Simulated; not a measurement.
# InSmAg2, r2SCAN: a self-consistent calculation at fixed positions

Program: an electronic-structure code (development build), plane waves with its own PAW datasets. The cell matches entry 1509651 of the Crystallography Open Database, at 0.991 times its volume per atom.

## Input

Lengths are in Å, energies in eV and positions fractional. Keys for the starting density, mixing and convergence are left out.

```yaml
crystal:
  lattice:
    - [0.0, 3.49031, 3.49031]
    - [3.49031, 0.0, 3.49031]
    - [3.49031, 3.49031, 0.0]
  atoms:
    - { symbol: In, position: [0.0, 0.0, 0.0] }
    - { symbol: Sm, position: [0.5, 0.5, 0.5] }
    - { symbol: Ag, position: [0.25, 0.25, 0.25] }
    - { symbol: Ag, position: [0.75, 0.75, 0.75] }
kpoints:
  mp_grid: { grid: [5, 5, 5], shift: [0.0, 0.0, 0.0] }
magnetization:
  spin_polarized: false
scf:
  occupations: { method: cold, width: 0.1227 }
hamiltonian:
  pseudopotentials: { kind: paw }
  xc: r2scan
basis:
  ecutwfc: 500
```

## Result

- Free energy: -29074.0946 eV per cell, -7268.5237 eV per atom (its zero depends on the PAW datasets)
- Energy extrapolated to zero smearing: -29074.1046 eV per cell
- Valence electrons: 67
- k-points at the start of the run: 63 (the crystal's symmetry wasn't imposed)
- Spin: not polarised

Electrons near each atom are the smooth valence density's integral over a sphere (radii in Å: In 1.40, Sm 1.40, Ag 1.40). The spheres may overlap, only waves up to 11 Å⁻¹ are summed, and the values aren't ionic charges.

| Atom | Electrons |
|---|---|
| In 1 | 11.50 |
| Sm 2 | 13.75 |
| Ag 3 | 18.16 |
| Ag 4 | 18.16 |

Long-wave Fourier components of the smooth valence density, as its integral over the cell times exp(-iG·r), in electrons:

| h k l | d, Å | Re | Im |
|---|---|---|---|
| 0 1 0 | 4.030 | -1.56 | 0.00 |
| 1 0 0 | 4.030 | -1.56 | 0.00 |
| 0 0 1 | 4.030 | -1.56 | 0.00 |
| 1 1 1 | 4.030 | -1.56 | 0.00 |
| 0 1 1 | 3.490 | -9.47 | 0.00 |
| 1 0 1 | 3.490 | -9.47 | 0.00 |
| 1 1 0 | 3.490 | -9.47 | 0.00 |
| 1 -1 0 | 2.468 | 34.5 | 0.00 |
| 0 1 -1 | 2.468 | 34.5 | 0.00 |
| 1 0 -1 | 2.468 | 34.5 | 0.00 |
| 1 1 2 | 2.468 | 34.5 | 0.00 |
| 1 2 1 | 2.468 | 34.5 | 0.00 |
| 2 1 1 | 2.468 | 34.5 | 0.00 |
| 1 -1 1 | 2.105 | -0.53 | 0.00 |

This state isn't known to be the ground state.
